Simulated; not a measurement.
# O3TiLa, HSE06: a self-consistent calculation at fixed positions

Program: an electronic-structure code (development build), plane waves with its own PAW datasets. The cell matches entry 4124868 of the Crystallography Open Database, at 1.044 times its volume per atom.

## Input

Lengths are in Å, energies in eV and positions fractional. Keys for the starting density, mixing and convergence are left out.

```yaml
crystal:
  lattice:
    - [3.976373, 0.0, 0.0]
    - [0.0, 3.976373, 0.0]
    - [0.0, 0.0, 3.976373]
  atoms:
    - { symbol: O, position: [0.5, 0.5, 0.0] }
    - { symbol: O, position: [0.0, 0.5, 0.5] }
    - { symbol: O, position: [0.5, 0.0, 0.5] }
    - { symbol: Ti, position: [0.5, 0.5, 0.5], spin: 1.0 }
    - { symbol: La, position: [0.0, 0.0, 0.0] }
kpoints:
  mp_grid: { grid: [3, 3, 3], shift: [0, 0, 0] }
magnetization:
  spin_polarized: true
scf:
  occupations: { method: methfessel_paxton, width: 0.073 }
hamiltonian:
  pseudopotentials: { kind: paw }
  xc: hse06
basis:
  ecutwfc: 420
```

## Result

The hybrid ran on the mesh above. Its free energy and density were then corrected to a 5×5×5 mesh, by adding the change that a PBE run showed between the two meshes.

- Free energy: -10463.8705 eV per cell, -2092.7741 eV per atom (its zero depends on the PAW datasets)
- Valence electrons: 41
- Spin: collinear
- Total spin moment of the cell: about 0.0 μB

Electrons near each atom are the smooth valence density's integral over a sphere (radii in Å: O 0.95, Ti 1.40, La 1.40). The spheres may overlap, only waves up to 11 Å⁻¹ are summed, and the values aren't ionic charges. The spin moments are the program's own, from other spheres that don't overlap.

| Atom | Electrons | Spin moment, μB |
|---|---|---|
| O 1 | 5.76 | 0.00 |
| O 2 | 5.76 | 0.00 |
| O 3 | 5.76 | 0.01 |
| Ti 4 | 11.91 | 0.12 |
| La 5 | 8.02 | 0.01 |

Long-wave Fourier components of the smooth valence density, as its integral over the cell times exp(-iG·r), in electrons:

| h k l | d, Å | Re | Im |
|---|---|---|---|
| 0 0 1 | 3.976 | -8.08 | 0.00 |
| 0 1 0 | 3.976 | -8.06 | 0.00 |
| 1 0 0 | 3.976 | -8.08 | 0.00 |
| 0 1 1 | 2.812 | 6.02 | 0.00 |
| 0 1 -1 | 2.812 | 6.02 | 0.00 |
| 1 0 1 | 2.812 | 6.00 | 0.00 |
| 1 0 -1 | 2.812 | 6.06 | 0.00 |
| 1 1 0 | 2.812 | 6.02 | 0.00 |
| 1 -1 0 | 2.812 | 6.02 | 0.00 |
| 1 1 1 | 2.296 | 7.49 | 0.00 |
| 1 1 -1 | 2.296 | 7.47 | 0.00 |
| 1 -1 1 | 2.296 | 7.49 | 0.00 |
| 1 -1 -1 | 2.296 | 7.47 | 0.00 |
| 0 0 2 | 1.988 | 15.1 | 0.00 |

This state isn't known to be the ground state. A hybrid can settle in a wrong state on a partly filled d or f shell, so these values are doubtful.
